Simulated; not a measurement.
# Th2Se6Mn2, a composed functional: a self-consistent calculation at fixed positions

Program: an electronic-structure code (development build), plane waves with its own PAW datasets. The cell is strained, with displaced atoms. It was generated, and needn't be a real material.

## Input

Lengths are in Å, energies in eV and positions fractional. Keys for the starting density, mixing and convergence are left out.

```yaml
crystal:
  lattice:
    - [3.96721, -0.110715, -0.092782]
    - [2.159345, -6.515012, -0.089605]
    - [0.213822, -0.06274, -9.162791]
  atoms:
    - { symbol: Th, position: [0.68588, 0.502215, 0.761242] }
    - { symbol: Th, position: [0.263282, 0.524864, 0.222625] }
    - { symbol: Se, position: [0.12091, 0.824826, 0.769733] }
    - { symbol: Se, position: [0.010472, 0.178825, 0.243702] }
    - { symbol: Mn, position: [0.960464, 0.98127, 0.992923] }
    - { symbol: Mn, position: [0.00903, 0.94967, 0.504388] }
    - { symbol: Se, position: [0.32895, 0.296071, 0.96353] }
    - { symbol: Se, position: [0.658312, 0.696347, 0.440757] }
    - { symbol: Se, position: [0.702123, 0.68609, 0.037343] }
    - { symbol: Se, position: [0.423844, 0.295248, 0.566595] }
kpoints:
  mp_grid: { grid: [5, 3, 2], shift: [0.5, 0.5, 0.0] }
magnetization:
  spin_polarized: false
scf:
  occupations: { method: fermi_dirac }
  lower_state_search: "off"
hamiltonian:
  pseudopotentials: { kind: paw }
  xc: { exchange: r2scan, correlation: pbe }
basis:
  ecutwfc: 500
```

## Result

- Free energy: -67165.2919 eV per cell, -6716.5292 eV per atom (its zero depends on the PAW datasets)
- Energy extrapolated to zero smearing: -67165.1216 eV per cell
- Valence electrons: 150
- k-points at the start of the run: 16
- Spin: not polarised

Electrons near each atom are the smooth valence density's integral over a sphere (radii in Å: Th 1.40, Se 1.40, Mn 1.40). The spheres may overlap, only waves up to 11 Å⁻¹ are summed, and the values aren't ionic charges.

| Atom | Electrons |
|---|---|
| Th 1 | 8.62 |
| Th 2 | 8.52 |
| Se 3 | 15.42 |
| Se 4 | 15.10 |
| Mn 5 | 14.20 |
| Mn 6 | 13.99 |
| Se 7 | 15.22 |
| Se 8 | 15.15 |
| Se 9 | 15.37 |
| Se 10 | 15.12 |

Long-wave Fourier components of the smooth valence density, as its integral over the cell times exp(-iG·r), in electrons:

| h k l | d, Å | Re | Im |
|---|---|---|---|
| 0 0 1 | 9.155 | 6.48 | 1.61 |
| 0 1 0 | 6.452 | 2.76 | 6.33 |
| 0 1 1 | 5.303 | -9.42 | -0.42 |
| 0 1 -1 | 5.245 | 6.18 | -3.16 |
| 0 0 2 | 4.577 | 27.9 | 0.25 |
| 1 1 0 | 3.845 | 13.8 | 3.30 |
| 0 1 2 | 3.754 | -0.17 | 7.63 |
| 1 0 0 | 3.729 | 14.1 | -1.90 |
| 0 1 -2 | 3.713 | 18.9 | 1.79 |
| 1 1 1 | 3.607 | -24.8 | 11.0 |
| 1 0 1 | 3.503 | 16.7 | -8.21 |
| 1 1 -1 | 3.485 | 11.4 | -9.70 |
| 1 0 -1 | 3.406 | -1.31 | 4.87 |
| 0 2 0 | 3.226 | -22.2 | 4.92 |

This state isn't known to be the ground state.
